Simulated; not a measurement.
# Nb2Sb4, r2SCAN: a self-consistent calculation at fixed positions

Program: an electronic-structure code (development build), plane waves with its own PAW datasets. The cell is a known structure type with other elements put in, then strained and with its atoms displaced. It was generated, and needn't be a real material.

## Input

Lengths are in Å, energies in eV and positions fractional. Keys for the starting density, mixing and convergence are left out.

```yaml
crystal:
  lattice:
    - [0.045039, 3.641525, -0.024419]
    - [5.054405, -1.758642, 0.070806]
    - [-0.987095, 1.858295, -7.458425]
  atoms:
    - { symbol: Nb, position: [0.150927, 0.109972, 0.810095] }
    - { symbol: Nb, position: [0.838653, 0.872842, 0.190918] }
    - { symbol: Sb, position: [0.405835, 0.699826, 0.889803] }
    - { symbol: Sb, position: [0.577905, 0.281374, 0.110189] }
    - { symbol: Sb, position: [0.835293, 0.234671, 0.530413] }
    - { symbol: Sb, position: [0.127922, 0.748736, 0.473787] }
kpoints:
  mp_grid: { grid: [5, 4, 3], shift: [0.5, 0.0, 0.5] }
magnetization:
  spin_polarized: false
scf:
  occupations: { method: fermi_dirac, width: 0.0506 }
  lower_state_search: "off"
hamiltonian:
  pseudopotentials: { kind: paw }
  xc: r2scan
basis:
  ecutwfc: 500
```

## Result

- Free energy: -35125.4708 eV per cell, -5854.2451 eV per atom (its zero depends on the PAW datasets)
- Energy extrapolated to zero smearing: -35125.4666 eV per cell
- Valence electrons: 86
- k-points at the start of the run: 31
- Spin: not polarised

Electrons near each atom are the smooth valence density's integral over a sphere (radii in Å: Nb 1.40, Sb 1.40). The spheres may overlap, only waves up to 11 Å⁻¹ are summed, and the values aren't ionic charges.

| Atom | Electrons |
|---|---|
| Nb 1 | 11.27 |
| Nb 2 | 11.25 |
| Sb 3 | 13.24 |
| Sb 4 | 13.24 |
| Sb 5 | 13.25 |
| Sb 6 | 13.24 |

Long-wave Fourier components of the smooth valence density, as its integral over the cell times exp(-iG·r), in electrons:

| h k l | d, Å | Re | Im |
|---|---|---|---|
| 0 0 1 | 7.434 | 2.66 | 0.33 |
| 0 1 0 | 5.022 | 9.73 | 0.49 |
| 0 1 -1 | 4.475 | -2.20 | -0.15 |
| 0 1 1 | 3.905 | 0.99 | -0.12 |
| 0 0 2 | 3.717 | 11.1 | -0.43 |
| 1 0 0 | 3.390 | 3.53 | 0.78 |
| 1 -1 1 | 3.354 | 5.04 | 0.54 |
| 1 0 1 | 3.335 | -5.78 | -1.34 |
| 1 -1 0 | 3.265 | -5.51 | -1.19 |
| 0 1 -2 | 3.221 | 9.79 | 0.70 |
| 1 -1 2 | 2.885 | -32.8 | 0.03 |
| 1 0 -1 | 2.883 | -32.1 | -2.13 |
| 0 1 2 | 2.799 | -22.7 | -1.16 |
| 1 0 2 | 2.784 | 21.7 | 1.61 |

This state isn't known to be the ground state.
